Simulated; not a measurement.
# Li2Ir2F12Co, a composed functional: a self-consistent calculation at fixed positions

Program: an electronic-structure code (development build), plane waves with its own PAW datasets. The cell is a crystal's, with a point defect. It was generated, and needn't be a real material.

## Input

Lengths are in Å, energies in eV and positions fractional. Keys for the starting density, mixing and convergence are left out.

```yaml
crystal:
  lattice:
    - [7.631505, 4.709446, 0.101643]
    - [-2.407634, 4.473538, -0.080259]
    - [-2.394119, 1.415816, 4.480866]
  atoms:
    - { symbol: Li, position: [0.235712, 0.234673, 0.509889] }
    - { symbol: Li, position: [0.73107, 0.752996, 0.492336] }
    - { symbol: Ir, position: [0.019802, 0.981399, 0.00371] }
    - { symbol: Ir, position: [0.471978, 0.553738, 0.958401] }
    - { symbol: F, position: [0.13102, 0.248975, 0.741306] }
    - { symbol: F, position: [0.609424, 0.767431, 0.745124] }
    - { symbol: F, position: [0.316806, 0.797818, 0.748827] }
    - { symbol: F, position: [0.812989, 0.312503, 0.725714] }
    - { symbol: F, position: [0.440521, 0.330903, 0.751438] }
    - { symbol: F, position: [0.959135, 0.804864, 0.771447] }
    - { symbol: F, position: [0.384533, 0.237946, 0.222664] }
    - { symbol: F, position: [0.876537, 0.748321, 0.265194] }
    - { symbol: F, position: [0.174665, 0.713538, 0.229735] }
    - { symbol: F, position: [0.680396, 0.243046, 0.193791] }
    - { symbol: F, position: [0.07498, 0.180203, 0.23262] }
    - { symbol: F, position: [0.567044, 0.661664, 0.22908] }
    - { symbol: Co, position: [0.653349, 0.080196, 0.912009] }
kpoints:
  mp_grid: { grid: [2, 4, 4], shift: [0.0, 0.5, 0.0] }
magnetization:
  spin_polarized: false
scf:
  occupations: { method: fermi_dirac }
  lower_state_search: "off"
hamiltonian:
  pseudopotentials: { kind: paw }
  xc:
    exchange: { pbe: { weight: 1.0, kappa: 0.893, mu: 0.1612 } }
    correlation: pbe
total_charge: 1
basis:
  ecutwfc: 420
```

## Result

- Free energy: -38835.7476 eV per cell, -2284.4557 eV per atom (its zero depends on the PAW datasets)
- Energy extrapolated to zero smearing: -38835.4235 eV per cell
- Valence electrons: 140
- k-points at the start of the run: 16
- Spin: not polarised

Electrons near each atom are the smooth valence density's integral over a sphere (radii in Å: Li 1.40, Ir 1.40, F 0.96, Co 1.39). The spheres may overlap, only waves up to 11 Å⁻¹ are summed, and the values aren't ionic charges.

| Atom | Electrons |
|---|---|
| Li 1 | 3.77 |
| Li 2 | 3.29 |
| Ir 3 | 17.06 |
| Ir 4 | 17.80 |
| F 5 | 6.68 |
| F 6 | 6.73 |
| F 7 | 7.02 |
| F 8 | 6.65 |
| F 9 | 6.76 |
| F 10 | 6.72 |
| F 11 | 6.66 |
| F 12 | 6.61 |
| F 13 | 6.90 |
| F 14 | 6.67 |
| F 15 | 6.71 |
| F 16 | 6.79 |
| Co 17 | 16.31 |

Long-wave Fourier components of the smooth valence density, as its integral over the cell times exp(-iG·r), in electrons:

| h k l | d, Å | Re | Im |
|---|---|---|---|
| 1 0 0 | 8.564 | -9.69 | 7.30 |
| 1 0 -1 | 4.601 | -3.79 | 14.4 |
| 0 0 1 | 4.535 | 37.4 | 11.0 |
| 0 1 0 | 4.488 | 11.3 | -1.42 |
| 0 1 1 | 4.365 | 13.9 | 2.12 |
| 1 1 0 | 4.319 | 22.4 | 9.86 |
| 2 0 0 | 4.282 | 17.8 | -16.0 |
| 1 -1 -1 | 4.056 | 18.6 | 12.9 |
| 1 1 1 | 3.741 | 27.9 | 14.1 |
| 1 -1 0 | 3.703 | 22.8 | 4.40 |
| 2 0 -1 | 3.697 | 26.2 | -12.5 |
| 1 0 1 | 3.598 | -11.6 | -1.85 |
| 2 1 0 | 3.433 | -10.2 | -7.83 |
| 2 -1 -1 | 3.222 | -10.6 | -19.1 |

This state isn't known to be the ground state.
